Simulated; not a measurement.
# S4Ti2, a composed functional: a self-consistent calculation at fixed positions

Program: an electronic-structure code (development build), plane waves with its own PAW datasets. The cell is strained, with displaced atoms. It was generated, and needn't be a real material.

## Input

Lengths are in Å, energies in eV and positions fractional. Keys for the starting density, mixing and convergence are left out.

```yaml
crystal:
  lattice:
    - [5.170113, 2.974908, -0.001556]
    - [-1.735968, 2.996727, -0.004414]
    - [0.002386, -0.00713, 5.687464]
  atoms:
    - { symbol: S, position: [0.173277, 0.499801, 0.255964] }
    - { symbol: S, position: [0.683562, 0.012706, 0.245675] }
    - { symbol: S, position: [0.333275, 0.994153, 0.747915] }
    - { symbol: S, position: [0.828298, 0.487832, 0.754856] }
    - { symbol: Ti, position: [0.990046, 0.995662, 0.991471] }
    - { symbol: Ti, position: [0.498036, 0.518403, 0.997269] }
kpoints:
  mp_grid: { grid: [3, 5, 3], shift: [0.0, 0.5, 0.0] }
magnetization:
  spin_polarized: false
scf:
  occupations: { method: methfessel_paxton, width: 0.1033 }
  lower_state_search: "off"
hamiltonian:
  pseudopotentials: { kind: paw }
  xc:
    exchange: { pbe: { weight: 1.0, kappa: 1.189, mu: 0.1693 } }
    correlation: pbe
basis:
  ecutwfc: 420
```

## Result

- Free energy: -8554.1180 eV per cell, -1425.6863 eV per atom (its zero depends on the PAW datasets)
- Energy extrapolated to zero smearing: -8554.1185 eV per cell
- Valence electrons: 48
- k-points at the start of the run: 23
- Spin: not polarised

Electrons near each atom are the smooth valence density's integral over a sphere (radii in Å: S 1.32, Ti 1.40). The spheres may overlap, only waves up to 11 Å⁻¹ are summed, and the values aren't ionic charges.

| Atom | Electrons |
|---|---|
| S 1 | 5.28 |
| S 2 | 5.35 |
| S 3 | 5.33 |
| S 4 | 5.39 |
| Ti 5 | 11.05 |
| Ti 6 | 11.00 |

Long-wave Fourier components of the smooth valence density, as its integral over the cell times exp(-iG·r), in electrons:

| h k l | d, Å | Re | Im |
|---|---|---|---|
| 1 0 0 | 5.965 | 0.13 | 0.71 |
| 0 0 1 | 5.687 | 20.2 | 0.69 |
| 1 0 -1 | 4.117 | -0.07 | 0.86 |
| 1 0 1 | 4.115 | -0.03 | 0.80 |
| 0 1 0 | 3.463 | 0.05 | 0.77 |
| 1 -1 0 | 2.999 | 9.07 | 1.39 |
| 1 1 0 | 2.991 | 9.95 | -0.02 |
| 2 0 0 | 2.982 | 8.30 | 1.46 |
| 0 1 -1 | 2.961 | 0.23 | 0.74 |
| 0 1 1 | 2.955 | -0.04 | 1.26 |
| 0 0 2 | 2.844 | 4.35 | 1.12 |
| 1 -1 1 | 2.655 | 19.9 | 1.18 |
| 1 -1 -1 | 2.651 | 5.74 | 0.85 |
| 1 1 -1 | 2.650 | 5.42 | -0.44 |

This state isn't known to be the ground state.
